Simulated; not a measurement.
# NiCl, BLYP +U: a self-consistent calculation at fixed positions

Program: an electronic-structure code (development build), plane waves with its own PAW datasets. The cell is a known structure type with other elements put in, at an estimated volume. It was generated, and needn't be a real material.

## Input

Lengths are in Å, energies in eV and positions fractional. Keys for the starting density, mixing and convergence are left out.

```yaml
crystal:
  lattice:
    - [3.983447, 0.0, 0.0]
    - [0.0, 3.983447, 0.0]
    - [0.0, 0.0, 3.983447]
  atoms:
    - { symbol: Ni, position: [0.0, 0.0, 0.0] }
    - { symbol: Cl, position: [0.5, 0.5, 0.5] }
kpoints:
  mp_grid: { grid: [5, 5, 5], shift: [0.0, 0.0, 0.0] }
magnetization:
  spin_polarized: false
scf:
  occupations: { method: fermi_dirac }
  lower_state_search: "off"
hamiltonian:
  pseudopotentials: { kind: paw }
  xc: blyp
  hubbard:
    projectors: all-electron-ortho-atomic
    sites: [{ species: Ni, l: d, u_eff: 1.53 }]
basis:
  ecutwfc: 420
```

## Result

- Free energy: -6930.1548 eV per cell, -3465.0774 eV per atom (its zero depends on the PAW datasets)
- Energy extrapolated to zero smearing: -6930.0223 eV per cell
- Valence electrons: 25
- k-points at the start of the run: 10
- Spin: not polarised

Electrons near each atom are the smooth valence density's integral over a sphere (radii in Å: Ni 1.38, Cl 1.28). The spheres may overlap, only waves up to 11 Å⁻¹ are summed, and the values aren't ionic charges.

| Atom | Electrons |
|---|---|
| Ni 1 | 16.60 |
| Cl 2 | 6.03 |

Eigenvalues of the Hubbard occupation matrices (for one spin):

- Ni 1 3d: 0.85 0.85 0.85 0.98 0.98

Long-wave Fourier components of the smooth valence density, as its integral over the cell times exp(-iG·r), in electrons:

| h k l | d, Å | Re | Im |
|---|---|---|---|
| 0 0 1 | 3.983 | 10.2 | 0.00 |
| 0 1 0 | 3.983 | 10.2 | 0.00 |
| 1 0 0 | 3.983 | 10.2 | 0.00 |
| 0 1 1 | 2.817 | 16.4 | 0.00 |
| 0 1 -1 | 2.817 | 16.4 | 0.00 |
| 1 0 1 | 2.817 | 16.4 | 0.00 |
| 1 0 -1 | 2.817 | 16.4 | 0.00 |
| 1 1 0 | 2.817 | 16.4 | 0.00 |
| 1 -1 0 | 2.817 | 16.4 | 0.00 |
| 1 1 1 | 2.300 | 9.77 | 0.00 |
| 1 1 -1 | 2.300 | 9.77 | 0.00 |
| 1 -1 1 | 2.300 | 9.77 | 0.00 |
| 1 -1 -1 | 2.300 | 9.77 | 0.00 |
| 0 0 2 | 1.992 | 12.0 | 0.00 |

A later search on this cell and these settings reached a state 1.5 meV per atom lower, so the state above isn't the ground state.
